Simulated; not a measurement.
# Au4Cs4Cl11, r2SCAN: a self-consistent calculation at fixed positions

Program: an electronic-structure code (development build), plane waves with its own PAW datasets. The cell is a crystal's, with a point defect. It was generated, and needn't be a real material.

## Input

Lengths are in Å, energies in eV and positions fractional. Keys for the starting density, mixing and convergence are left out.

```yaml
crystal:
  lattice:
    - [-3.780501, 3.807965, 5.490286]
    - [7.544771, -0.002176, -0.009684]
    - [3.776149, 11.393091, -5.47206]
  atoms:
    - { symbol: Au, position: [0.003533, 0.001097, 0.001053] }
    - { symbol: Au, position: [0.485654, 0.988186, 0.501519] }
    - { symbol: Au, position: [0.245443, 0.503723, 0.245995] }
    - { symbol: Au, position: [0.749654, 0.501771, 0.745786] }
    - { symbol: Cs, position: [0.11216, 0.238312, 0.619967] }
    - { symbol: Cs, position: [0.634374, 0.254748, 0.126608] }
    - { symbol: Cs, position: [0.382562, 0.751915, 0.878851] }
    - { symbol: Cs, position: [0.862073, 0.745149, 0.365381] }
    - { symbol: Cl, position: [0.4368, 0.28766, 0.860883] }
    - { symbol: Cl, position: [0.075042, 0.719057, 0.643608] }
    - { symbol: Cl, position: [0.557133, 0.698604, 0.150539] }
    - { symbol: Cl, position: [0.118948, 0.226903, 0.12657] }
    - { symbol: Cl, position: [0.610606, 0.224348, 0.60778] }
    - { symbol: Cl, position: [0.103811, 0.769392, 0.115117] }
    - { symbol: Cl, position: [0.626249, 0.783431, 0.613703] }
    - { symbol: Cl, position: [0.390934, 0.767223, 0.387835] }
    - { symbol: Cl, position: [0.888558, 0.762074, 0.882987] }
    - { symbol: Cl, position: [0.389141, 0.239459, 0.390104] }
    - { symbol: Cl, position: [0.881402, 0.22814, 0.890395] }
kpoints:
  mp_grid: { grid: [3, 3, 2], shift: [0.0, 0.5, 0.5] }
magnetization:
  spin_polarized: false
scf:
  occupations: { method: methfessel_paxton, width: 0.0183 }
  lower_state_search: "off"
hamiltonian:
  pseudopotentials: { kind: paw }
  xc: r2scan
total_charge: 2
basis:
  ecutwfc: 500
```

## Result

- Free energy: -87345.3284 eV per cell, -4597.1225 eV per atom (its zero depends on the PAW datasets)
- Energy extrapolated to zero smearing: -87345.3282 eV per cell
- Valence electrons: 187
- k-points at the start of the run: 9
- Spin: not polarised

Electrons near each atom are the smooth valence density's integral over a sphere (radii in Å: Au 1.40, Cs 1.40, Cl 1.28). The spheres may overlap, only waves up to 11 Å⁻¹ are summed, and the values aren't ionic charges.

| Atom | Electrons |
|---|---|
| Au 1 | 17.59 |
| Au 2 | 17.67 |
| Au 3 | 17.62 |
| Au 4 | 17.61 |
| Cs 5 | 6.65 |
| Cs 6 | 6.65 |
| Cs 7 | 6.65 |
| Cs 8 | 6.65 |
| Cl 9 | 6.18 |
| Cl 10 | 6.19 |
| Cl 11 | 6.22 |
| Cl 12 | 6.10 |
| Cl 13 | 6.14 |
| Cl 14 | 6.16 |
| Cl 15 | 6.12 |
| Cl 16 | 6.15 |
| Cl 17 | 6.08 |
| Cl 18 | 6.12 |
| Cl 19 | 6.12 |

Long-wave Fourier components of the smooth valence density, as its integral over the cell times exp(-iG·r), in electrons:

| h k l | d, Å | Re | Im |
|---|---|---|---|
| 0 0 1 | 12.478 | 3.69 | 3.93 |
| 1 0 0 | 6.592 | -5.41 | -2.99 |
| 1 -1 0 | 6.466 | 3.76 | -5.32 |
| 0 1 1 | 6.455 | 2.38 | -3.76 |
| 1 0 1 | 6.253 | 2.31 | 5.54 |
| 0 0 2 | 6.239 | 2.12 | -8.09 |
| 1 -1 -1 | 6.222 | 0.64 | 6.03 |
| 0 1 0 | 6.207 | 1.78 | 7.53 |
| 1 0 -1 | 5.481 | 70.1 | -1.87 |
| 1 -1 1 | 5.356 | 57.0 | -0.91 |
| 0 1 2 | 5.353 | 57.0 | -1.64 |
| 1 -1 -2 | 4.964 | -5.60 | -3.01 |
| 0 1 -1 | 4.954 | -5.69 | -4.77 |
| 1 0 2 | 4.939 | 1.09 | -8.18 |

This state isn't known to be the ground state.
